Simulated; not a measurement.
# Y2Ge4Al4, r2SCAN: a self-consistent calculation at fixed positions

Program: an electronic-structure code (development build), plane waves with its own PAW datasets. The cell is disordered. It was generated, and needn't be a real material.

## Input

Lengths are in Å, energies in eV and positions fractional. Keys for the starting density, mixing and convergence are left out.

```yaml
crystal:
  lattice:
    - [6.726443, -0.230336, -0.290642]
    - [0.346332, 5.686733, 0.298403]
    - [0.221574, -0.053232, 5.865404]
  atoms:
    - { symbol: "Y", position: [0.962695, 0.325355, 0.677396] }
    - { symbol: "Y", position: [0.685001, 0.839922, 0.514375] }
    - { symbol: Ge, position: [0.230443, 0.918712, 0.518489] }
    - { symbol: Ge, position: [0.412283, 0.189575, 0.798483] }
    - { symbol: Ge, position: [0.317222, 0.629692, 0.866253] }
    - { symbol: Ge, position: [0.120253, 0.589319, 0.2493] }
    - { symbol: Al, position: [0.764444, 0.421014, 0.182807] }
    - { symbol: Al, position: [0.416645, 0.285314, 0.341273] }
    - { symbol: Al, position: [0.114315, 0.032693, 0.099742] }
    - { symbol: Al, position: [0.727953, 0.000149, 0.008037] }
kpoints:
  mp_grid: { grid: [3, 3, 3], shift: [0.5, 0.5, 0.5] }
magnetization:
  spin_polarized: false
scf:
  occupations: { method: fermi_dirac }
  lower_state_search: "off"
hamiltonian:
  pseudopotentials: { kind: paw }
  xc: r2scan
basis:
  ecutwfc: 500
```

## Result

- Free energy: -27091.8202 eV per cell, -2709.1820 eV per atom (its zero depends on the PAW datasets)
- Energy extrapolated to zero smearing: -27091.7292 eV per cell
- Valence electrons: 90
- k-points at the start of the run: 14
- Spin: not polarised

Electrons near each atom are the smooth valence density's integral over a sphere (radii in Å: Y 1.40, Ge 1.40, Al 1.40). The spheres may overlap, only waves up to 11 Å⁻¹ are summed, and the values aren't ionic charges.

| Atom | Electrons |
|---|---|
| Y 1 | 8.84 |
| Y 2 | 8.79 |
| Ge 3 | 13.09 |
| Ge 4 | 12.97 |
| Ge 5 | 12.85 |
| Ge 6 | 13.01 |
| Al 7 | 1.99 |
| Al 8 | 2.00 |
| Al 9 | 1.99 |
| Al 10 | 2.03 |

Long-wave Fourier components of the smooth valence density, as its integral over the cell times exp(-iG·r), in electrons:

| h k l | d, Å | Re | Im |
|---|---|---|---|
| 1 0 0 | 6.734 | -0.35 | -27.5 |
| 0 0 1 | 5.864 | -9.33 | 14.0 |
| 0 1 0 | 5.697 | -1.13 | 6.56 |
| 1 0 -1 | 4.436 | -11.5 | 11.4 |
| 1 0 1 | 4.409 | -1.15 | -17.8 |
| 1 1 0 | 4.403 | -2.57 | 6.86 |
| 1 -1 0 | 4.298 | -17.5 | 1.10 |
| 0 1 1 | 4.183 | -1.45 | 0.87 |
| 0 1 -1 | 3.996 | -26.6 | -12.8 |
| 1 1 1 | 3.575 | 12.7 | 14.5 |
| 1 -1 -1 | 3.532 | 0.45 | 1.72 |
| 1 1 -1 | 3.469 | -2.27 | 13.2 |
| 1 -1 1 | 3.405 | 0.06 | 11.5 |
| 2 0 0 | 3.367 | -11.3 | 2.23 |

This state isn't known to be the ground state.
